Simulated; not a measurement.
# NS2Cl6Sb, r2SCAN: a self-consistent calculation at fixed positions

Program: an electronic-structure code (development build), plane waves with its own PAW datasets. The cell is a slab in vacuum. It was generated, and needn't be a real material.

## Input

Lengths are in Å, energies in eV and positions fractional. Keys for the starting density, mixing and convergence are left out.

```yaml
crystal:
  lattice:
    - [7.083994, 0.0, 0.0]
    - [2.594369, 6.508265, 0.0]
    - [0.0, 0.0, 20.56568446]
  atoms:
    - { symbol: "N", position: [0.414665, 0.392089, 0.43727324] }
    - { symbol: S, position: [0.202951, 0.588666, 0.4337375] }
    - { symbol: S, position: [0.604045, 0.199594, 0.43402278] }
    - { symbol: Cl, position: [0.451385, 0.968458, 0.56498053] }
    - { symbol: Cl, position: [0.014332, 0.411297, 0.57427093] }
    - { symbol: Sb, position: [0.730055, 0.708906, 0.56731825] }
    - { symbol: Cl, position: [0.088909, 0.108915, 0.41330985] }
    - { symbol: Cl, position: [0.536982, 0.507233, 0.58669015] }
    - { symbol: Cl, position: [0.912671, 0.926485, 0.56143625] }
    - { symbol: Cl, position: [0.697297, 0.669416, 0.4627861] }
kpoints:
  mp_grid: { grid: [3, 3, 1], shift: [0.5, 0.0, 0.0] }
magnetization:
  spin_polarized: false
scf:
  occupations: { method: fermi_dirac, width: 0.0189 }
  lower_state_search: "off"
hamiltonian:
  pseudopotentials: { kind: paw }
  xc: r2scan
efield:
  axis: 3
  dipole_correction: true
  amplitude: 0.009
basis:
  ecutwfc: 500
```

## Result

- Free energy: -15197.9327 eV per cell, -1519.7933 eV per atom (its zero depends on the PAW datasets)
- Energy extrapolated to zero smearing: -15197.9327 eV per cell
- Valence electrons: 74
- k-points at the start of the run: 5
- Spin: not polarised

Electrons near each atom are the smooth valence density's integral over a sphere (radii in Å: N 1.02, S 1.32, Cl 1.28, Sb 1.40). The spheres may overlap, only waves up to 11 Å⁻¹ are summed, and the values aren't ionic charges.

| Atom | Electrons |
|---|---|
| N 1 | 5.20 |
| S 2 | 5.45 |
| S 3 | 5.75 |
| Cl 4 | 6.37 |
| Cl 5 | 6.22 |
| Sb 6 | 13.58 |
| Cl 7 | 6.07 |
| Cl 8 | 6.24 |
| Cl 9 | 6.20 |
| Cl 10 | 6.35 |

Long-wave Fourier components of the smooth valence density, as its integral over the cell times exp(-iG·r), in electrons:

| h k l | d, Å | Re | Im |
|---|---|---|---|
| 0 0 1 | 20.566 | -66.1 | 6.19 |
| 0 0 2 | 10.283 | 45.3 | -10.6 |
| 0 0 3 | 6.855 | -18.3 | 12.2 |
| 1 0 0 | 6.580 | -5.02 | 13.2 |
| 0 1 0 | 6.508 | -7.38 | 9.71 |
| 1 0 1 | 6.267 | -3.29 | -13.6 |
| 1 0 -1 | 6.267 | 12.8 | -11.2 |
| 0 1 1 | 6.205 | -1.25 | -11.2 |
| 0 1 -1 | 6.205 | 14.5 | -7.54 |
| 1 1 0 | 5.831 | -10.6 | -3.96 |
| 1 1 1 | 5.610 | 14.3 | -3.34 |
| 1 1 -1 | 5.610 | 5.94 | 9.81 |
| 1 0 2 | 5.543 | 9.79 | 11.5 |
| 1 0 -2 | 5.543 | -17.8 | 8.67 |

This state isn't known to be the ground state.
